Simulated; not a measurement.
# Mn2Sn2Sr2, PBE: a self-consistent calculation at fixed positions

Program: an electronic-structure code (development build), plane waves with its own PAW datasets. The cell is strained, with displaced atoms. It was generated, and needn't be a real material.

## Input

Lengths are in Å, energies in eV and positions fractional. Keys for the starting density, mixing and convergence are left out.

```yaml
crystal:
  lattice:
    - [4.532517, 0.027926, 0.033889]
    - [0.027926, 4.635607, -0.112473]
    - [0.056323, -0.186928, 7.766688]
  atoms:
    - { symbol: Mn, position: [0.995833, 9.1e-05, 0.978006] }
    - { symbol: Mn, position: [0.518531, 0.488421, 0.004973] }
    - { symbol: Sn, position: [0.99117, 0.487441, 0.656926] }
    - { symbol: Sn, position: [0.512871, 0.983647, 0.360399] }
    - { symbol: Sr, position: [0.978462, 0.495611, 0.201467] }
    - { symbol: Sr, position: [0.496248, 0.00589, 0.801769] }
kpoints:
  mp_grid: { grid: [4, 4, 3], shift: [0.0, 0.0, 0.5] }
magnetization:
  spin_polarized: false
scf:
  occupations: { method: fermi_dirac, width: 0.0748 }
  lower_state_search: "off"
hamiltonian:
  pseudopotentials: { kind: paw }
  xc: pbe
basis:
  ecutwfc: 420
```

## Result

- Free energy: -26927.4473 eV per cell, -4487.9079 eV per atom (its zero depends on the PAW datasets)
- Energy extrapolated to zero smearing: -26927.2964 eV per cell
- Valence electrons: 78
- k-points at the start of the run: 26
- Spin: not polarised

Electrons near each atom are the smooth valence density's integral over a sphere (radii in Å: Mn 1.40, Sn 1.40, Sr 1.40). The spheres may overlap, only waves up to 11 Å⁻¹ are summed, and the values aren't ionic charges.

| Atom | Electrons |
|---|---|
| Mn 1 | 14.22 |
| Mn 2 | 14.22 |
| Sn 3 | 12.07 |
| Sn 4 | 12.06 |
| Sr 5 | 8.26 |
| Sr 6 | 8.32 |

Long-wave Fourier components of the smooth valence density, as its integral over the cell times exp(-iG·r), in electrons:

| h k l | d, Å | Re | Im |
|---|---|---|---|
| 0 0 1 | 7.759 | 18.4 | 2.28 |
| 0 1 0 | 4.631 | 0.02 | -1.13 |
| 1 0 0 | 4.532 | 0.03 | 4.03 |
| 0 1 -1 | 4.064 | -2.30 | 0.96 |
| 1 0 1 | 3.939 | 1.75 | 7.52 |
| 0 1 1 | 3.895 | 0.66 | -3.49 |
| 1 0 -1 | 3.888 | -0.40 | -5.28 |
| 0 0 2 | 3.880 | 7.99 | 3.33 |
| 1 1 0 | 3.260 | -5.51 | -2.31 |
| 1 -1 0 | 3.219 | -5.48 | -0.81 |
| 0 1 -2 | 3.048 | 2.90 | -25.1 |
| 1 1 -1 | 3.031 | 27.6 | -0.32 |
| 1 -1 1 | 3.021 | 27.9 | -2.49 |
| 1 1 1 | 2.981 | 27.2 | 0.92 |

This state isn't known to be the ground state.
